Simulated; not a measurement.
# Rb2K2Te2, PBE: a self-consistent calculation at fixed positions

Program: an electronic-structure code (development build), plane waves with its own PAW datasets. The cell is a known structure type with other elements put in, at an estimated volume. It was generated, and needn't be a real material.

## Input

Lengths are in Å, energies in eV and positions fractional. Keys for the starting density, mixing and convergence are left out.

```yaml
crystal:
  lattice:
    - [5.161391, 0.0, 0.0]
    - [0.0, 5.161391, 0.0]
    - [0.0, 0.0, 8.378422]
  atoms:
    - { symbol: Rb, position: [0.75, 0.25, 0.5] }
    - { symbol: Rb, position: [0.25, 0.75, 0.5] }
    - { symbol: K, position: [0.25, 0.25, 0.166] }
    - { symbol: K, position: [0.75, 0.75, 0.834] }
    - { symbol: Te, position: [0.25, 0.25, 0.723] }
    - { symbol: Te, position: [0.75, 0.75, 0.277] }
kpoints:
  mp_grid: { grid: [4, 4, 2], shift: [0.5, 0.5, 0.5] }
magnetization:
  spin_polarized: false
scf:
  occupations: { method: fermi_dirac }
  lower_state_search: "off"
hamiltonian:
  pseudopotentials: { kind: paw }
  xc: pbe
basis:
  ecutwfc: 420
```

## Result

- Free energy: -23574.2491 eV per cell, -3929.0415 eV per atom (its zero depends on the PAW datasets)
- Energy extrapolated to zero smearing: -23574.2491 eV per cell
- Valence electrons: 68
- k-points at the start of the run: 3
- Spin: not polarised

Electrons near each atom are the smooth valence density's integral over a sphere (radii in Å: Rb 1.40, K 1.40, Te 1.40). The spheres may overlap, only waves up to 11 Å⁻¹ are summed, and the values aren't ionic charges.

| Atom | Electrons |
|---|---|
| Rb 1 | 7.59 |
| Rb 2 | 7.59 |
| K 3 | 7.81 |
| K 4 | 7.81 |
| Te 5 | 14.26 |
| Te 6 | 14.26 |

Long-wave Fourier components of the smooth valence density, as the integral over the cell of the density times exp(-iG·r), in electrons:

| h k l | d, Å | Re | Im |
|---|---|---|---|
| 0 0 1 | 8.378 | -12.7 | 0.00 |
| 0 1 1 | 4.394 | 13.2 | 0.00 |
| 0 1 -1 | 4.394 | -13.2 | 0.00 |
| 1 0 1 | 4.394 | 13.2 | 0.00 |
| 1 0 -1 | 4.394 | -13.2 | 0.00 |
| 0 0 2 | 4.189 | -17.5 | 0.00 |
| 1 1 0 | 3.650 | -23.4 | 0.00 |
| 1 -1 0 | 3.650 | 23.4 | 0.00 |
| 1 1 1 | 3.346 | -11.5 | 0.00 |
| 1 1 -1 | 3.346 | -11.5 | 0.00 |
| 1 -1 1 | 3.346 | 11.5 | 0.00 |
| 1 -1 -1 | 3.346 | 11.5 | 0.00 |
| 0 1 2 | 3.253 | -16.2 | 0.00 |
| 0 1 -2 | 3.253 | 16.2 | 0.00 |

This state isn't known to be the ground state.
